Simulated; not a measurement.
# Si2Pt2La, PBE: a self-consistent calculation at fixed positions

Program: an electronic-structure code (development build), plane waves with its own PAW datasets. The cell is strained, with displaced atoms. It was generated, and needn't be a real material.

## Input

Lengths are in Å, energies in eV and positions fractional. Keys for the starting density, mixing and convergence are left out.

```yaml
crystal:
  lattice:
    - [0.01271, 4.013732, -0.142878]
    - [4.326484, 0.01271, 0.033005]
    - [2.131764, 2.176996, -5.025539]
  atoms:
    - { symbol: Si, position: [0.431331, 0.3494, 0.238509] }
    - { symbol: Si, position: [0.617349, 0.63064, 0.75608] }
    - { symbol: Pt, position: [0.732815, 0.210558, 0.517015] }
    - { symbol: Pt, position: [0.244306, 0.787999, 0.553387] }
    - { symbol: La, position: [0.97685, 0.946602, 0.01126] }
kpoints:
  mp_grid: { grid: [5, 5, 4], shift: [0.5, 0.0, 0.0] }
magnetization:
  spin_polarized: false
scf:
  occupations: { method: fermi_dirac }
  lower_state_search: "off"
hamiltonian:
  pseudopotentials: { kind: paw }
  xc: pbe
basis:
  ecutwfc: 420
```

## Result

- Free energy: -32571.0779 eV per cell, -6514.2156 eV per atom (its zero depends on the PAW datasets)
- Energy extrapolated to zero smearing: -32571.0432 eV per cell
- Valence electrons: 55
- k-points at the start of the run: 51
- Spin: not polarised

Electrons near each atom are the smooth valence density's integral over a sphere (radii in Å: Si 1.40, Pt 1.40, La 1.40). The spheres may overlap, only waves up to 11 Å⁻¹ are summed, and the values aren't ionic charges.

| Atom | Electrons |
|---|---|
| Si 1 | 3.86 |
| Si 2 | 4.27 |
| Pt 3 | 17.38 |
| Pt 4 | 17.52 |
| La 5 | 8.38 |

Long-wave Fourier components of the smooth valence density, as its integral over the cell times exp(-iG·r), in electrons:

| h k l | d, Å | Re | Im |
|---|---|---|---|
| 0 0 1 | 4.961 | -21.1 | 5.96 |
| 0 1 0 | 3.988 | 9.61 | 1.86 |
| 0 1 1 | 3.943 | -6.52 | 3.35 |
| 1 0 1 | 3.807 | 7.40 | 0.15 |
| 1 0 0 | 3.630 | 1.60 | 1.15 |
| 1 1 1 | 2.950 | -14.0 | 4.22 |
| 1 -1 0 | 2.930 | -15.1 | -2.56 |
| 0 1 -1 | 2.647 | 1.57 | 0.73 |
| 1 0 2 | 2.641 | -0.49 | 1.69 |
| 0 1 2 | 2.608 | 11.4 | -2.98 |
| 1 -1 1 | 2.592 | 20.9 | -3.54 |
| 1 1 2 | 2.581 | 17.8 | -4.79 |
| 1 1 0 | 2.492 | 19.5 | 2.54 |
| 0 0 2 | 2.481 | 17.0 | -7.79 |

This state isn't known to be the ground state.
